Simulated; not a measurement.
# Sn6Ir3, RPBE: a self-consistent calculation at fixed positions

Program: an electronic-structure code (development build), plane waves with its own PAW datasets. The cell is a known structure type with other elements put in, at an estimated volume. It was generated, and needn't be a real material.

## Input

Lengths are in Å, energies in eV and positions fractional. Keys for the starting density, mixing and convergence are left out.

```yaml
crystal:
  lattice:
    - [0.0, 3.750238, 0.0]
    - [9.360132, -1.875119, 0.0]
    - [0.071067, 0.0, -4.977725]
  atoms:
    - { symbol: Sn, position: [0.4556, 0.9112, 0.2246] }
    - { symbol: Sn, position: [0.5444, 0.0888, 0.7754] }
    - { symbol: Sn, position: [0.8804, 0.7608, 0.7198] }
    - { symbol: Sn, position: [0.1196, 0.2392, 0.2802] }
    - { symbol: Ir, position: [0.0, 0.0, 0.5] }
    - { symbol: Ir, position: [0.3398, 0.6796, 0.9973] }
    - { symbol: Ir, position: [0.6602, 0.3204, 0.0027] }
    - { symbol: Sn, position: [0.7809, 0.5618, 0.2455] }
    - { symbol: Sn, position: [0.2191, 0.4382, 0.7545] }
kpoints:
  mp_grid: { grid: [5, 2, 4], shift: [0.5, 0.0, 0.0] }
magnetization:
  spin_polarized: false
scf:
  occupations: { method: fermi_dirac, width: 0.0322 }
  lower_state_search: "off"
hamiltonian:
  pseudopotentials: { kind: paw }
  xc: rpbe
basis:
  ecutwfc: 420
```

## Result

- Free energy: -72038.1761 eV per cell, -8004.2418 eV per atom (its zero depends on the PAW datasets)
- Energy extrapolated to zero smearing: -72038.1610 eV per cell
- Valence electrons: 135
- k-points at the start of the run: 22
- Spin: not polarised

Electrons near each atom are the smooth valence density's integral over a sphere (radii in Å: Sn 1.40, Ir 1.40). The spheres may overlap, only waves up to 11 Å⁻¹ are summed, and the values aren't ionic charges.

| Atom | Electrons |
|---|---|
| Sn 1 | 12.70 |
| Sn 2 | 12.70 |
| Sn 3 | 12.68 |
| Sn 4 | 12.68 |
| Ir 5 | 16.68 |
| Ir 6 | 16.66 |
| Ir 7 | 16.66 |
| Sn 8 | 12.57 |
| Sn 9 | 12.57 |

Long-wave Fourier components of the smooth valence density, as the integral over the cell of the density times exp(-iG·r), in electrons:

| h k l | d, Å | Re | Im |
|---|---|---|---|
| 0 1 0 | 9.359 | 2.07 | 0.00 |
| 0 0 1 | 4.978 | 13.9 | 0.00 |
| 0 2 0 | 4.680 | -0.12 | 0.00 |
| 0 1 1 | 4.421 | -24.6 | 0.00 |
| 0 1 -1 | 4.369 | -20.3 | 0.00 |
| 1 0 0 | 3.677 | -1.56 | 0.00 |
| 1 -1 0 | 3.677 | -1.56 | 0.00 |
| 0 2 1 | 3.434 | -19.4 | 0.00 |
| 0 2 -1 | 3.385 | -21.7 | 0.00 |
| 1 1 0 | 3.214 | 0.16 | 0.00 |
| 1 -2 0 | 3.214 | 0.15 | 0.00 |
| 0 3 0 | 3.120 | 18.9 | 0.00 |
| 1 0 1 | 2.962 | -24.2 | 0.00 |
| 1 -1 -1 | 2.962 | -24.2 | 0.00 |

This state isn't known to be the ground state.
